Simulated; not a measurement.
# DyGe6Mn6, r2SCAN: a self-consistent calculation at fixed positions

Program: an electronic-structure code (development build), plane waves with its own PAW datasets. The cell matches entry 1006149 of the Crystallography Open Database, at 1.016 times its volume per atom.

## Input

Lengths are in Å, energies in eV and positions fractional. Keys for the starting density, mixing and convergence are left out.

```yaml
crystal:
  lattice:
    - [5.25409472, 0.0, 0.0]
    - [-2.62704736, 4.55017714, 0.0]
    - [0.0, 0.0, 8.20912082]
  atoms:
    - { symbol: Dy, position: [0.0, 0.0, 0.0] }
    - { symbol: Ge, position: [0.3333, 0.6667, 0.5] }
    - { symbol: Ge, position: [0.6666, 0.3333, 0.5] }
    - { symbol: Ge, position: [0.3333, 0.6667, 0.0] }
    - { symbol: Ge, position: [0.6666, 0.3333, 0.0] }
    - { symbol: Ge, position: [0.0, 0.0, 0.3454] }
    - { symbol: Ge, position: [0.0, 0.0, 0.6546] }
    - { symbol: Mn, position: [0.5, 0.0, 0.2501] }
    - { symbol: Mn, position: [0.5, 0.5, 0.2501] }
    - { symbol: Mn, position: [0.0, 0.5, 0.2501] }
    - { symbol: Mn, position: [0.0, 0.5, 0.7499] }
    - { symbol: Mn, position: [0.5, 0.5, 0.7499] }
    - { symbol: Mn, position: [0.5, 0.0, 0.7499] }
kpoints:
  mp_grid: { grid: [4, 4, 3], shift: [0.0, 0.0, 0.0] }
magnetization:
  spin_polarized: false
scf:
  occupations: { method: fermi_dirac }
hamiltonian:
  pseudopotentials: { kind: paw }
  xc: r2scan
basis:
  ecutwfc: 500
```

## Result

- Free energy: -59853.3058 eV per cell, -4604.1004 eV per atom (its zero depends on the PAW datasets)
- Energy extrapolated to zero smearing: -59852.8568 eV per cell
- Valence electrons: 194
- k-points at the start of the run: 26 (the crystal's symmetry wasn't imposed)
- Spin: not polarised

Electrons near each atom are the smooth valence density's integral over a sphere (radii in Å: Dy 1.40, Ge 1.40, Mn 1.40). The spheres may overlap, only waves up to 11 Å⁻¹ are summed, and the values aren't ionic charges.

| Atom | Electrons |
|---|---|
| Dy 1 | 17.91 |
| Ge 2 | 13.12 |
| Ge 3 | 13.12 |
| Ge 4 | 13.23 |
| Ge 5 | 13.23 |
| Ge 6 | 13.01 |
| Ge 7 | 13.01 |
| Mn 8 | 14.71 |
| Mn 9 | 14.71 |
| Mn 10 | 14.71 |
| Mn 11 | 14.71 |
| Mn 12 | 14.71 |
| Mn 13 | 14.71 |

Long-wave Fourier components of the smooth valence density, as its integral over the cell times exp(-iG·r), in electrons:

| h k l | d, Å | Re | Im |
|---|---|---|---|
| 0 0 1 | 8.209 | 3.62 | 0.00 |
| 1 0 0 | 4.550 | -9.36 | -0.01 |
| 1 -1 0 | 4.550 | -9.36 | -0.01 |
| 0 1 0 | 4.550 | -9.35 | 0.00 |
| 0 0 2 | 4.105 | -21.3 | 0.00 |
| 1 0 1 | 3.980 | 2.43 | 0.00 |
| 1 0 -1 | 3.980 | 2.43 | 0.00 |
| 1 -1 1 | 3.980 | 2.43 | 0.00 |
| 1 -1 -1 | 3.980 | 2.43 | 0.00 |
| 0 1 1 | 3.980 | 2.43 | 0.00 |
| 0 1 -1 | 3.980 | 2.43 | 0.00 |
| 1 0 2 | 3.048 | 7.20 | -0.01 |
| 1 0 -2 | 3.048 | 7.20 | -0.01 |
| 1 -1 2 | 3.048 | 7.20 | -0.01 |

This state isn't known to be the ground state.
